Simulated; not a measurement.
# Hg3Tl, HSE06 with spin-orbit coupling: a self-consistent calculation at fixed positions

Program: an electronic-structure code (development build), plane waves with its own PAW datasets. The cell is strained, with displaced atoms. It was generated, and needn't be a real material.

## Input

Lengths are in Å, energies in eV and positions fractional. Keys for the starting density, mixing and convergence are left out.

```yaml
crystal:
  lattice:
    - [4.602903, 0.053232, 0.053948]
    - [0.053232, 4.331072, -0.083909]
    - [0.053948, -0.083909, 4.613913]
  atoms:
    - { symbol: Hg, position: [0.94433, 0.554559, 0.448823] }
    - { symbol: Hg, position: [0.48115, 0.035077, 0.483947] }
    - { symbol: Hg, position: [0.476185, 0.486557, 0.04664] }
    - { symbol: Tl, position: [0.956418, 0.987185, 0.011559] }
kpoints:
  mp_grid: { grid: [2, 3, 2], shift: [0, 0, 0] }
magnetization:
  noncollinear: true
  spin_orbit: true
scf:
  occupations: { method: fermi_dirac }
hamiltonian:
  pseudopotentials: { kind: paw_fr }
  xc: hse06
basis:
  ecutwfc: 420
```

## Result

The hybrid ran on the mesh above. Its free energy and density were then corrected to a 4×4×4 mesh, by adding the change that a PBE run showed between the two meshes.

- Free energy: -52952.0044 eV per cell, -13238.0011 eV per atom (its zero depends on the PAW datasets)
- Valence electrons: 73
- k-points at the start of the run: 8
- Spin: spinor wavefunctions, with every site's spin moment under 0.01 μB

Electrons near each atom are the smooth valence density's integral over a sphere (radii in Å: Hg 1.40, Tl 1.40). The spheres may overlap, only waves up to 11 Å⁻¹ are summed, and the values aren't ionic charges.

| Atom | Electrons |
|---|---|
| Hg 1 | 18.63 |
| Hg 2 | 18.59 |
| Hg 3 | 18.63 |
| Tl 4 | 11.36 |

Long-wave Fourier components of the smooth valence density, as its integral over the cell times exp(-iG·r), in electrons:

| h k l | d, Å | Re | Im |
|---|---|---|---|
| 0 0 1 | 4.610 | -6.26 | -12.1 |
| 1 0 0 | 4.601 | -7.51 | 3.81 |
| 0 1 0 | 4.328 | -5.83 | 1.26 |
| 1 0 1 | 3.297 | -3.26 | -2.00 |
| 1 0 -1 | 3.218 | -4.94 | -3.28 |
| 0 1 -1 | 3.217 | -7.07 | -7.71 |
| 1 1 0 | 3.192 | -6.49 | 6.85 |
| 1 -1 0 | 3.115 | -2.13 | -10.3 |
| 0 1 1 | 3.097 | -5.30 | 3.95 |
| 1 1 -1 | 2.638 | 36.4 | 2.34 |
| 1 -1 1 | 2.635 | 32.5 | 12.3 |
| 1 1 1 | 2.611 | 37.9 | 4.50 |
| 1 -1 -1 | 2.530 | 35.5 | 11.5 |
| 0 0 2 | 2.305 | 29.6 | 1.65 |

This state isn't known to be the ground state.
